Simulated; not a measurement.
# SnW, a composed functional: a self-consistent calculation at fixed positions

Program: an electronic-structure code (development build), plane waves with its own PAW datasets. The cell is a known structure type with other elements put in, at an estimated volume. It was generated, and needn't be a real material.

## Input

Lengths are in Å, energies in eV and positions fractional. Keys for the starting density, mixing and convergence are left out.

```yaml
crystal:
  lattice:
    - [0.0, 2.34499316, 2.34499316]
    - [2.34499316, 0.0, 2.34499316]
    - [2.34499316, 2.34499316, 0.0]
  atoms:
    - { symbol: Sn, position: [0.5, 0.5, 0.5] }
    - { symbol: W, position: [0.0, 0.0, 0.0] }
kpoints:
  mp_grid: { grid: [7, 7, 7], shift: [0.0, 0.0, 0.0] }
magnetization:
  spin_polarized: false
scf:
  occupations: { method: methfessel_paxton, width: 0.0501 }
  lower_state_search: "off"
hamiltonian:
  pseudopotentials: { kind: paw }
  xc:
    exchange: { pbe: { weight: 1.0, kappa: 0.902, mu: 0.2418 } }
    correlation: lyp
basis:
  ecutwfc: 420
```

## Result

- Free energy: -16437.5075 eV per cell, -8218.7537 eV per atom (its zero depends on the PAW datasets)
- Energy extrapolated to zero smearing: -16437.5073 eV per cell
- Valence electrons: 28
- k-points at the start of the run: 20
- Spin: not polarised

Electrons near each atom are the smooth valence density's integral over a sphere (radii in Å: Sn 1.40, W 1.40). The spheres may overlap, only waves up to 11 Å⁻¹ are summed, and the values aren't ionic charges.

| Atom | Electrons |
|---|---|
| Sn 1 | 14.07 |
| W 2 | 13.88 |

Long-wave Fourier components of the smooth valence density, as its integral over the cell times exp(-iG·r), in electrons:

| h k l | d, Å | Re | Im |
|---|---|---|---|
| 0 0 1 | 2.708 | -0.81 | 0.00 |
| 0 1 0 | 2.708 | -0.81 | 0.00 |
| 1 0 0 | 2.708 | -0.81 | 0.00 |
| 1 1 1 | 2.708 | -0.81 | 0.00 |
| 0 1 1 | 2.345 | 11.7 | 0.00 |
| 1 0 1 | 2.345 | 11.7 | 0.00 |
| 1 1 0 | 2.345 | 11.7 | 0.00 |
| 0 1 -1 | 1.658 | 6.35 | 0.00 |
| 1 0 -1 | 1.658 | 6.35 | 0.00 |
| 1 1 2 | 1.658 | 6.35 | 0.00 |
| 1 -1 0 | 1.658 | 6.35 | 0.00 |
| 1 2 1 | 1.658 | 6.35 | 0.00 |
| 2 1 1 | 1.658 | 6.35 | 0.00 |
| 0 1 2 | 1.414 | -1.43 | 0.00 |

This state isn't known to be the ground state.
